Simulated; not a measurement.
# Se6KAgCs2, r2SCAN: a self-consistent calculation at fixed positions

Program: an electronic-structure code (development build), plane waves with its own PAW datasets. The cell is a known structure type with other elements put in, at an estimated volume. It was generated, and needn't be a real material.

## Input

Lengths are in Å, energies in eV and positions fractional. Keys for the starting density, mixing and convergence are left out.

```yaml
crystal:
  lattice:
    - [0.0, 5.186133, 5.186133]
    - [5.186133, 0.0, 5.186133]
    - [5.186133, 5.186133, 0.0]
  atoms:
    - { symbol: Se, position: [0.77, 0.23, 0.23] }
    - { symbol: Se, position: [0.23, 0.77, 0.23] }
    - { symbol: Se, position: [0.23, 0.77, 0.77] }
    - { symbol: Se, position: [0.77, 0.23, 0.77] }
    - { symbol: Se, position: [0.23, 0.23, 0.77] }
    - { symbol: Se, position: [0.77, 0.77, 0.23] }
    - { symbol: K, position: [0.5, 0.5, 0.5] }
    - { symbol: Ag, position: [0.0, 0.0, 0.0] }
    - { symbol: Cs, position: [0.25, 0.25, 0.25] }
    - { symbol: Cs, position: [0.75, 0.75, 0.75] }
kpoints:
  mp_grid: { grid: [3, 3, 3], shift: [0.0, 0.0, 0.0] }
magnetization:
  spin_polarized: false
scf:
  occupations: { method: fermi_dirac }
  lower_state_search: "off"
hamiltonian:
  pseudopotentials: { kind: paw }
  xc: r2scan
basis:
  ecutwfc: 500
```

## Result

- Free energy: -53387.8830 eV per cell, -5338.7883 eV per atom (its zero depends on the PAW datasets)
- Energy extrapolated to zero smearing: -53387.7074 eV per cell
- Valence electrons: 142
- k-points at the start of the run: 4
- Spin: not polarised

Electrons near each atom are the smooth valence density's integral over a sphere (radii in Å: Se 1.40, K 1.40, Ag 1.40, Cs 1.40). The spheres may overlap, only waves up to 11 Å⁻¹ are summed, and the values aren't ionic charges.

| Atom | Electrons |
|---|---|
| Se 1 | 14.92 |
| Se 2 | 14.92 |
| Se 3 | 14.92 |
| Se 4 | 14.92 |
| Se 5 | 14.92 |
| Se 6 | 14.92 |
| K 7 | 8.05 |
| Ag 8 | 18.68 |
| Cs 9 | 6.73 |
| Cs 10 | 6.73 |

Long-wave Fourier components of the smooth valence density, as its integral over the cell times exp(-iG·r), in electrons:

| h k l | d, Å | Re | Im |
|---|---|---|---|
| 0 0 1 | 5.988 | 20.1 | 0.00 |
| 0 1 0 | 5.988 | 20.1 | 0.00 |
| 1 0 0 | 5.988 | 20.1 | 0.00 |
| 1 1 1 | 5.988 | 20.1 | 0.00 |
| 0 1 1 | 5.186 | 39.8 | 0.00 |
| 1 0 1 | 5.186 | 39.8 | 0.00 |
| 1 1 0 | 5.186 | 39.8 | 0.00 |
| 0 1 -1 | 3.667 | 5.39 | 0.00 |
| 1 0 -1 | 3.667 | 5.39 | 0.00 |
| 1 1 2 | 3.667 | 5.39 | 0.00 |
| 1 2 1 | 3.667 | 5.39 | 0.00 |
| 1 -1 0 | 3.667 | 5.39 | 0.00 |
| 2 1 1 | 3.667 | 5.39 | 0.00 |
| 0 1 2 | 3.127 | 5.02 | 0.00 |

This state isn't known to be the ground state.
